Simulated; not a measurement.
# Zn2Tl2Sm, r2SCAN: a self-consistent calculation at fixed positions

Program: an electronic-structure code (development build), plane waves with its own PAW datasets. The cell is a known structure type with other elements put in, then strained and with its atoms displaced. It was generated, and needn't be a real material.

## Input

Lengths are in Å, energies in eV and positions fractional. Keys for the starting density, mixing and convergence are left out.

```yaml
crystal:
  lattice:
    - [2.283779, 4.05334, -0.062605]
    - [-2.087272, 3.939886, -0.065185]
    - [0.004312, -0.123314, 7.504802]
  atoms:
    - { symbol: Zn, position: [0.310241, 0.339063, 0.632778] }
    - { symbol: Zn, position: [0.658843, 0.682111, 0.360113] }
    - { symbol: Tl, position: [0.333813, 0.33215, 0.263172] }
    - { symbol: Tl, position: [0.673757, 0.653909, 0.748251] }
    - { symbol: Sm, position: [0.989683, 0.998608, 0.003682] }
kpoints:
  mp_grid: { grid: [5, 5, 3], shift: [0.0, 0.5, 0.5] }
magnetization:
  spin_polarized: false
scf:
  occupations: { method: methfessel_paxton, width: 0.0406 }
hamiltonian:
  pseudopotentials: { kind: paw }
  xc: r2scan
basis:
  ecutwfc: 500
```

## Result

- Free energy: -37821.5548 eV per cell, -7564.3110 eV per atom (its zero depends on the PAW datasets)
- Energy extrapolated to zero smearing: -37821.5551 eV per cell
- Valence electrons: 66
- k-points at the start of the run: 38
- Spin: not polarised

Electrons near each atom are the smooth valence density's integral over a sphere (radii in Å: Zn 1.40, Tl 1.40, Sm 1.40). The spheres may overlap, only waves up to 11 Å⁻¹ are summed, and the values aren't ionic charges.

| Atom | Electrons |
|---|---|
| Zn 1 | 11.16 |
| Zn 2 | 11.18 |
| Tl 3 | 11.50 |
| Tl 4 | 11.46 |
| Sm 5 | 13.66 |

Long-wave Fourier components of the smooth valence density, as its integral over the cell times exp(-iG·r), in electrons:

| h k l | d, Å | Re | Im |
|---|---|---|---|
| 0 0 1 | 7.502 | -1.66 | -0.62 |
| 1 1 0 | 3.991 | -8.74 | 0.30 |
| 1 0 0 | 3.915 | -6.48 | 0.04 |
| 0 1 0 | 3.752 | -7.50 | 0.28 |
| 0 0 2 | 3.751 | -9.15 | 0.61 |
| 1 1 -1 | 3.572 | 14.3 | 0.34 |
| 1 0 -1 | 3.491 | 17.4 | 0.53 |
| 1 1 1 | 3.477 | 19.5 | 0.02 |
| 1 0 1 | 3.451 | 13.7 | 3.32 |
| 0 1 -1 | 3.379 | 16.6 | 1.96 |
| 0 1 1 | 3.333 | 14.2 | -1.00 |
| 1 1 -2 | 2.779 | 3.25 | 1.79 |
| 1 0 -2 | 2.727 | 27.9 | 1.91 |
| 1 0 2 | 2.690 | 1.83 | -2.33 |

This state isn't known to be the ground state.
